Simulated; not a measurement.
# Ge6Er2, PBE: a self-consistent calculation at fixed positions

Program: an electronic-structure code (development build), plane waves with its own PAW datasets. The cell is a known structure type with other elements put in, at an estimated volume. It was generated, and needn't be a real material.

## Input

Lengths are in Å, energies in eV and positions fractional. Keys for the starting density, mixing and convergence are left out.

```yaml
crystal:
  lattice:
    - [8.40025897, 0.0, 0.0]
    - [0.0, 4.20012948, 0.0]
    - [0.0, 0.0, 4.20012948]
  atoms:
    - { symbol: Ge, position: [0.0, 0.5, 0.5] }
    - { symbol: Ge, position: [0.5, 0.5, 0.5] }
    - { symbol: Ge, position: [0.25, 0.0, 0.5] }
    - { symbol: Ge, position: [0.75, 0.0, 0.5] }
    - { symbol: Ge, position: [0.25, 0.5, 0.0] }
    - { symbol: Ge, position: [0.75, 0.5, 0.0] }
    - { symbol: Er, position: [0.0, 0.0, 0.0], spin: 3.0 }
    - { symbol: Er, position: [0.5, 0.0, 0.0], spin: 3.0 }
kpoints:
  mp_grid: { grid: [2, 4, 4], shift: [0.0, 0.5, 0.5] }
magnetization:
  spin_polarized: true
scf:
  occupations: { method: fermi_dirac, width: 0.1296 }
hamiltonian:
  pseudopotentials: { kind: paw }
  xc: pbe
basis:
  ecutwfc: 420
```

## Result

- Free energy: -49947.5623 eV per cell, -6243.4453 eV per atom (its zero depends on the PAW datasets)
- Energy extrapolated to zero smearing: -49947.3403 eV per cell
- Valence electrons: 128
- k-points at the start of the run: 16 (the crystal's symmetry wasn't imposed)
- Spin: collinear
- Total spin moment of the cell: about 5.0 μB

Electrons near each atom are the smooth valence density's integral over a sphere (radii in Å: Ge 1.40, Er 1.40). The spheres may overlap, only waves up to 11 Å⁻¹ are summed, and the values aren't ionic charges. The spin moments are the program's own, from other spheres that don't overlap.

| Atom | Electrons | Spin moment, μB |
|---|---|---|
| Ge 1 | 12.91 | 0.00 |
| Ge 2 | 12.91 | 0.00 |
| Ge 3 | 12.90 | 0.00 |
| Ge 4 | 12.90 | 0.00 |
| Ge 5 | 12.90 | 0.00 |
| Ge 6 | 12.90 | 0.00 |
| Er 7 | 20.02 | 2.50 |
| Er 8 | 20.02 | 2.50 |

Long-wave Fourier components of the smooth valence density, as the integral over the cell of the density times exp(-iG·r), in electrons:

| h k l | d, Å | Re | Im |
|---|---|---|---|
| 2 0 0 | 4.200 | 12.1 | 0.00 |
| 0 0 1 | 4.200 | 12.1 | 0.00 |
| 0 1 0 | 4.200 | 12.1 | 0.00 |
| 2 0 1 | 2.970 | 9.46 | 0.00 |
| 2 0 -1 | 2.970 | 9.46 | 0.00 |
| 2 1 0 | 2.970 | 9.46 | 0.00 |
| 2 -1 0 | 2.970 | 9.46 | 0.00 |
| 0 1 1 | 2.970 | 9.48 | 0.00 |
| 0 1 -1 | 2.970 | 9.48 | 0.00 |
| 2 1 1 | 2.425 | 75.1 | 0.00 |
| 2 1 -1 | 2.425 | 75.1 | 0.00 |
| 2 -1 1 | 2.425 | 75.1 | 0.00 |
| 2 -1 -1 | 2.425 | 75.1 | 0.00 |
| 4 0 0 | 2.100 | 66.7 | 0.00 |

This state isn't known to be the ground state. An open f shell has many self-consistent states, and a run often ends in a higher one.
